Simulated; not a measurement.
# CdCa, r2SCAN: a self-consistent calculation at fixed positions

Program: an electronic-structure code (development build), plane waves with its own PAW datasets. The system is an isolated atom, molecule or cluster in a periodic box.

## Input

Lengths are in Å, energies in eV and positions fractional. Keys for the starting density, mixing and convergence are left out.

```yaml
crystal:
  lattice:
    - [11.292689, 0.0, 0.0]
    - [0.0, 13.708697, 0.0]
    - [0.0, 0.0, 11.305057]
  atoms:
    - { symbol: Cd, position: [0.044195, 0.617208, 0.224997] }
    - { symbol: Ca, position: [0.894906, 0.801369, 0.346998] }
kpoints:
  mp_grid: { grid: [1, 1, 1], shift: [0.0, 0.0, 0.0] }
magnetization:
  spin_polarized: false
scf:
  occupations: { method: fermi_dirac }
  lower_state_search: "off"
hamiltonian:
  pseudopotentials: { kind: paw }
  xc: r2scan
basis:
  ecutwfc: 500
```

## Result

- Free energy: -10086.8138 eV per cell, -5043.4069 eV per atom (its zero depends on the PAW datasets)
- Energy extrapolated to zero smearing: -10086.8125 eV per cell
- Valence electrons: 30
- k-points at the start of the run: 1
- Spin: not polarised

Electrons near each atom are the smooth valence density's integral over a sphere (radii in Å: Cd 1.40, Ca 1.40). The spheres may overlap, only waves up to 11 Å⁻¹ are summed, and the values aren't ionic charges.

| Atom | Electrons |
|---|---|
| Cd 1 | 18.62 |
| Ca 2 | 8.20 |

Long-wave Fourier components of the smooth valence density, as its integral over the cell times exp(-iG·r), in electrons:

| h k l | d, Å | Re | Im |
|---|---|---|---|
| 0 1 0 | 13.709 | -11.4 | 22.1 |
| 0 0 1 | 11.305 | -2.31 | -26.7 |
| 1 0 0 | 11.293 | 26.0 | 0.41 |
| 0 1 1 | 8.722 | 15.6 | 8.66 |
| 0 1 -1 | 8.722 | -23.3 | -14.4 |
| 1 1 0 | 8.716 | -13.0 | 24.5 |
| 1 -1 0 | 8.716 | -9.52 | -13.3 |
| 1 0 1 | 7.989 | -1.81 | -27.4 |
| 1 0 -1 | 7.989 | -0.46 | 19.6 |
| 1 1 1 | 6.903 | 22.0 | 9.76 |
| 1 1 -1 | 6.903 | -21.8 | -14.0 |
| 1 -1 1 | 6.903 | -18.4 | 11.9 |
| 1 -1 -1 | 6.903 | 5.20 | -9.08 |
| 0 2 0 | 6.854 | -4.90 | -13.1 |

This state isn't known to be the ground state.
